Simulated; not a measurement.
# S4GaSiCd, r2SCAN0: a self-consistent calculation at fixed positions

Program: an electronic-structure code (development build), plane waves with its own PAW datasets. The cell is a known structure type with other elements put in, at an estimated volume. It was generated, and needn't be a real material.

## Input

Lengths are in Å, energies in eV and positions fractional. Keys for the starting density, mixing and convergence are left out.

```yaml
crystal:
  lattice:
    - [3.791714, 0.0, 0.0]
    - [-1.895857, 3.283721, 0.0]
    - [0.0, 0.0, 12.32428]
  atoms:
    - { symbol: S, position: [0.0, 0.0, 0.342] }
    - { symbol: S, position: [0.3333, 0.6667, 0.102] }
    - { symbol: Ga, position: [0.3333, 0.6667, 0.286] }
    - { symbol: Si, position: [0.3333, 0.6667, 0.804] }
    - { symbol: Cd, position: [0.0, 0.0, 0.537] }
    - { symbol: S, position: [0.6667, 0.3333, 0.923] }
    - { symbol: S, position: [0.3333, 0.6667, 0.611] }
kpoints:
  mp_grid: { grid: [3, 3, 1], shift: [0, 0, 0] }
magnetization:
  spin_polarized: false
scf:
  occupations: { method: fermi_dirac }
hamiltonian:
  pseudopotentials: { kind: paw }
  xc: r2scan0
basis:
  ecutwfc: 500
```

## Result

The hybrid ran on the mesh above. Its free energy and density were then corrected to a 6×6×2 mesh, by adding the change that an r2SCAN run showed between the two meshes.

- Free energy: -16317.1912 eV per cell, -2331.0273 eV per atom (its zero depends on the PAW datasets)
- Valence electrons: 61
- k-points at the start of the run: 4
- Spin: not polarised

Electrons near each atom are the smooth valence density's integral over a sphere (radii in Å: S 1.32, Ga 1.40, Si 1.40, Cd 1.40). The spheres may overlap, only waves up to 11 Å⁻¹ are summed, and the values aren't ionic charges.

| Atom | Electrons |
|---|---|
| S 1 | 5.56 |
| S 2 | 5.08 |
| Ga 3 | 12.33 |
| Si 4 | 2.84 |
| Cd 5 | 19.10 |
| S 6 | 5.00 |
| S 7 | 5.63 |

Long-wave Fourier components of the smooth valence density, as its integral over the cell times exp(-iG·r), in electrons:

| h k l | d, Å | Re | Im |
|---|---|---|---|
| 0 0 1 | 12.324 | -18.2 | -6.25 |
| 0 0 2 | 6.162 | 6.51 | -2.50 |
| 0 0 3 | 4.108 | -2.70 | 20.1 |
| 1 0 0 | 3.284 | 7.48 | -11.9 |
| 0 1 0 | 3.284 | 7.48 | 11.9 |
| 1 -1 0 | 3.284 | 7.49 | 11.9 |
| 0 1 1 | 3.173 | -7.55 | 0.36 |
| 0 1 -1 | 3.173 | -23.5 | -7.66 |
| 1 0 1 | 3.173 | -23.5 | 7.66 |
| 1 0 -1 | 3.173 | -7.55 | -0.36 |
| 1 -1 1 | 3.173 | -7.55 | 0.37 |
| 1 -1 -1 | 3.173 | -23.5 | -7.66 |
| 0 0 4 | 3.081 | 6.10 | -21.1 |
| 1 0 2 | 2.898 | 11.9 | 3.29 |

This state isn't known to be the ground state.
